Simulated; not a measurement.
# B3LiCa3N6, PBE: a self-consistent calculation at fixed positions

Program: an electronic-structure code (development build), plane waves with its own PAW datasets. The cell is a crystal's, with a point defect. It was generated, and needn't be a real material.

## Input

Lengths are in Å, energies in eV and positions fractional. Keys for the starting density, mixing and convergence are left out.

```yaml
crystal:
  lattice:
    - [-3.538944, 3.501314, 3.455114]
    - [3.564177, -3.537042, 3.516074]
    - [3.534758, 3.532856, -3.490842]
  atoms:
    - { symbol: B, position: [0.00657, 0.498083, 0.506648] }
    - { symbol: B, position: [0.518482, 0.002727, 0.506619] }
    - { symbol: B, position: [0.50783, 0.491747, 0.004076] }
    - { symbol: Li, position: [0.002565, 0.98053, 0.004427] }
    - { symbol: Ca, position: [0.474738, 0.492168, 0.481334] }
    - { symbol: Ca, position: [0.98645, 0.98846, 0.4932] }
    - { symbol: Ca, position: [0.961739, 0.463316, 0.998912] }
    - { symbol: "N", position: [0.015905, 0.347332, 0.337605] }
    - { symbol: "N", position: [0.295397, 0.967139, 0.275366] }
    - { symbol: "N", position: [0.013691, 0.678917, 0.681739] }
    - { symbol: "N", position: [0.698395, 0.999484, 0.67256] }
    - { symbol: "N", position: [0.284141, 0.286811, 0.992187] }
    - { symbol: "N", position: [0.678974, 0.674146, 0.994433] }
kpoints:
  mp_grid: { grid: [4, 4, 4], shift: [0.0, 0.5, 0.0] }
magnetization:
  spin_polarized: false
scf:
  occupations: { method: fermi_dirac }
  lower_state_search: "off"
hamiltonian:
  pseudopotentials: { kind: paw }
  xc: pbe
basis:
  ecutwfc: 420
```

## Result

- Free energy: -8433.4500 eV per cell, -648.7269 eV per atom (its zero depends on the PAW datasets)
- Energy extrapolated to zero smearing: -8433.3239 eV per cell
- Valence electrons: 72
- k-points at the start of the run: 32
- Spin: not polarised

Electrons near each atom are the smooth valence density's integral over a sphere (radii in Å: B 1.15, Li 1.40, Ca 1.40, N 1.02). The spheres may overlap, only waves up to 11 Å⁻¹ are summed, and the values aren't ionic charges.

| Atom | Electrons |
|---|---|
| B 1 | 5.52 |
| B 2 | 4.44 |
| B 3 | 4.35 |
| Li 4 | 3.25 |
| Ca 5 | 8.53 |
| Ca 6 | 8.53 |
| Ca 7 | 8.59 |
| N 8 | 5.31 |
| N 9 | 4.81 |
| N 10 | 5.11 |
| N 11 | 5.23 |
| N 12 | 4.88 |
| N 13 | 5.13 |

Long-wave Fourier components of the smooth valence density, as its integral over the cell times exp(-iG·r), in electrons:

| h k l | d, Å | Re | Im |
|---|---|---|---|
| 1 -1 0 | 4.999 | 8.80 | 0.99 |
| 0 0 1 | 4.994 | -5.29 | -0.94 |
| 0 1 0 | 4.992 | -5.88 | -0.51 |
| 0 1 -1 | 4.977 | -4.96 | -2.45 |
| 1 0 -1 | 4.956 | 9.46 | 0.32 |
| 1 0 0 | 4.926 | 11.2 | 0.28 |
| 1 -1 -1 | 3.549 | -1.12 | -2.80 |
| 1 -1 1 | 3.517 | -2.29 | -3.61 |
| 1 1 -1 | 3.485 | -1.90 | -6.40 |
| 1 -2 0 | 2.898 | -3.23 | -1.41 |
| 1 -2 1 | 2.886 | -5.04 | -0.23 |
| 0 1 1 | 2.886 | -12.0 | -0.87 |
| 1 0 -2 | 2.882 | -2.40 | 2.25 |
| 0 1 -2 | 2.877 | -14.9 | 1.04 |

This state isn't known to be the ground state.
